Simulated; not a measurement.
# F4V2, ωPBEh: a self-consistent calculation at fixed positions

Program: an electronic-structure code (development build), plane waves with its own PAW datasets. The cell matches entry 1536149 of the Crystallography Open Database, at 1.018 times its volume per atom.

## Input

Lengths are in Å, energies in eV and positions fractional. Keys for the starting density, mixing and convergence are left out.

```yaml
crystal:
  lattice:
    - [4.83087, 0.0, 0.0]
    - [0.0, 4.83087, 0.0]
    - [0.0, 0.0, 3.253771]
  atoms:
    - { symbol: F, position: [0.305, 0.305, 0.0], spin: 0.0 }
    - { symbol: F, position: [0.195, 0.805, 0.5], spin: 0.0 }
    - { symbol: F, position: [0.695, 0.695, 0.0], spin: 0.0 }
    - { symbol: F, position: [0.805, 0.195, 0.5], spin: 0.0 }
    - { symbol: V, position: [0.0, 0.0, 0.0], spin: 2.0 }
    - { symbol: V, position: [0.5, 0.5, 0.5], spin: -2.0 }
kpoints:
  mp_grid: { grid: [4, 4, 6], shift: [0, 0, 0] }
magnetization:
  spin_polarized: true
scf:
  occupations: { method: fermi_dirac }
hamiltonian:
  pseudopotentials: { kind: paw }
  xc: wpbeh
basis:
  ecutwfc: 420
```

## Result

- Free energy: -9065.4556 eV per cell, -1510.9093 eV per atom (its zero depends on the PAW datasets)
- Energy extrapolated to zero smearing: -9065.4556 eV per cell
- Valence electrons: 54
- k-points at the start of the run: 28
- Spin: collinear
- Total spin moment of the cell: about 0.0 μB

Electrons near each atom are the smooth valence density's integral over a sphere (radii in Å: F 0.96, V 1.40). The spheres may overlap, only waves up to 11 Å⁻¹ are summed, and the values aren't ionic charges. The spin moments are the program's own, from other spheres that don't overlap.

| Atom | Electrons | Spin moment, μB |
|---|---|---|
| F 1 | 6.78 | -0.01 |
| F 2 | 6.78 | 0.01 |
| F 3 | 6.78 | -0.01 |
| F 4 | 6.78 | 0.01 |
| V 5 | 12.16 | 2.28 |
| V 6 | 12.16 | -2.28 |

Long-wave Fourier components of the smooth valence density, as its integral over the cell times exp(-iG·r), in electrons:

| h k l | d, Å | Re | Im |
|---|---|---|---|
| 1 1 0 | 3.416 | 20.7 | 0.00 |
| 1 -1 0 | 3.416 | 20.7 | 0.00 |
| 0 1 1 | 2.699 | 8.55 | 0.00 |
| 0 1 -1 | 2.699 | 8.55 | 0.00 |
| 1 0 1 | 2.699 | 8.55 | 0.00 |
| 1 0 -1 | 2.699 | 8.55 | 0.00 |
| 0 2 0 | 2.415 | -0.49 | 0.00 |
| 2 0 0 | 2.415 | -0.49 | 0.00 |
| 1 1 1 | 2.356 | -16.6 | 0.00 |
| 1 1 -1 | 2.356 | -16.6 | 0.00 |
| 1 -1 1 | 2.356 | 16.6 | 0.00 |
| 1 -1 -1 | 2.356 | 16.6 | 0.00 |
| 1 2 0 | 2.160 | 10.4 | 0.00 |
| 1 -2 0 | 2.160 | -10.4 | 0.00 |

This state isn't known to be the ground state. A hybrid can settle in a wrong state on a partly filled d or f shell, so these values are doubtful.
